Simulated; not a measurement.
# NaCrSe2S, ωPBEh: a self-consistent calculation at fixed positions

Program: an electronic-structure code (development build), plane waves with its own PAW datasets. The cell is a crystal's, with a point defect. It was generated, and needn't be a real material.

## Input

Lengths are in Å, energies in eV and positions fractional. Keys for the starting density, mixing and convergence are left out.

```yaml
crystal:
  lattice:
    - [2.035028, 3.491332, -0.020367]
    - [-2.028655, 3.487653, 0.026598]
    - [-0.087008, -2.319826, 7.299197]
  atoms:
    - { symbol: Na, position: [0.487156, 0.538966, 0.504058] }
    - { symbol: Cr, position: [0.954011, 0.022409, 0.988941], spin: 3.0 }
    - { symbol: Se, position: [0.259068, 0.30375, 0.793799] }
    - { symbol: Se, position: [0.706943, 0.719989, 0.194071] }
    - { symbol: S, position: [0.019466, 0.201305, 0.307482] }
kpoints:
  mp_grid: { grid: [5, 5, 3], shift: [0, 0, 0] }
magnetization:
  spin_polarized: true
scf:
  occupations: { method: gaussian, width: 0.1164 }
hamiltonian:
  pseudopotentials: { kind: paw }
  xc: wpbeh
basis:
  ecutwfc: 420
```

## Result

- Free energy: -16709.2964 eV per cell, -3341.8593 eV per atom (its zero depends on the PAW datasets)
- Energy extrapolated to zero smearing: -16709.2938 eV per cell
- Valence electrons: 61
- k-points at the start of the run: 38
- Spin: collinear
- Total spin moment of the cell: about 3.1 μB

Electrons near each atom are the smooth valence density's integral over a sphere (radii in Å: Na 1.40, Cr 1.40, Se 1.40, S 1.32). The spheres may overlap, only waves up to 11 Å⁻¹ are summed, and the values aren't ionic charges. The spin moments are the program's own, from other spheres that don't overlap.

| Atom | Electrons | Spin moment, μB |
|---|---|---|
| Na 1 | 8.32 | 0.00 |
| Cr 2 | 13.03 | 3.27 |
| Se 3 | 15.00 | -0.18 |
| Se 4 | 15.26 | -0.17 |
| S 5 | 5.65 | -0.12 |

Long-wave Fourier components of the smooth valence density, as its integral over the cell times exp(-iG·r), in electrons:

| h k l | d, Å | Re | Im |
|---|---|---|---|
| 0 0 1 | 7.300 | 11.8 | -3.27 |
| 0 0 2 | 3.650 | -4.79 | 1.95 |
| 0 1 0 | 3.476 | -1.97 | -2.55 |
| 1 0 0 | 3.459 | 2.14 | 1.43 |
| 1 1 -1 | 3.445 | 8.62 | 3.52 |
| 1 0 -1 | 3.365 | -7.08 | 4.36 |
| 1 1 0 | 3.326 | -3.85 | -3.31 |
| 0 1 -1 | 3.321 | -4.11 | 1.03 |
| 0 1 1 | 2.982 | 31.2 | -2.86 |
| 1 1 -2 | 2.940 | 34.8 | 0.05 |
| 1 0 1 | 2.932 | 32.9 | 4.06 |
| 1 0 -2 | 2.767 | -8.56 | -0.94 |
| 1 1 1 | 2.732 | -13.5 | 2.48 |
| 0 1 -2 | 2.711 | -7.02 | 1.01 |

This state isn't known to be the ground state. A hybrid can settle in a wrong state on a partly filled d or f shell, so these values are doubtful.
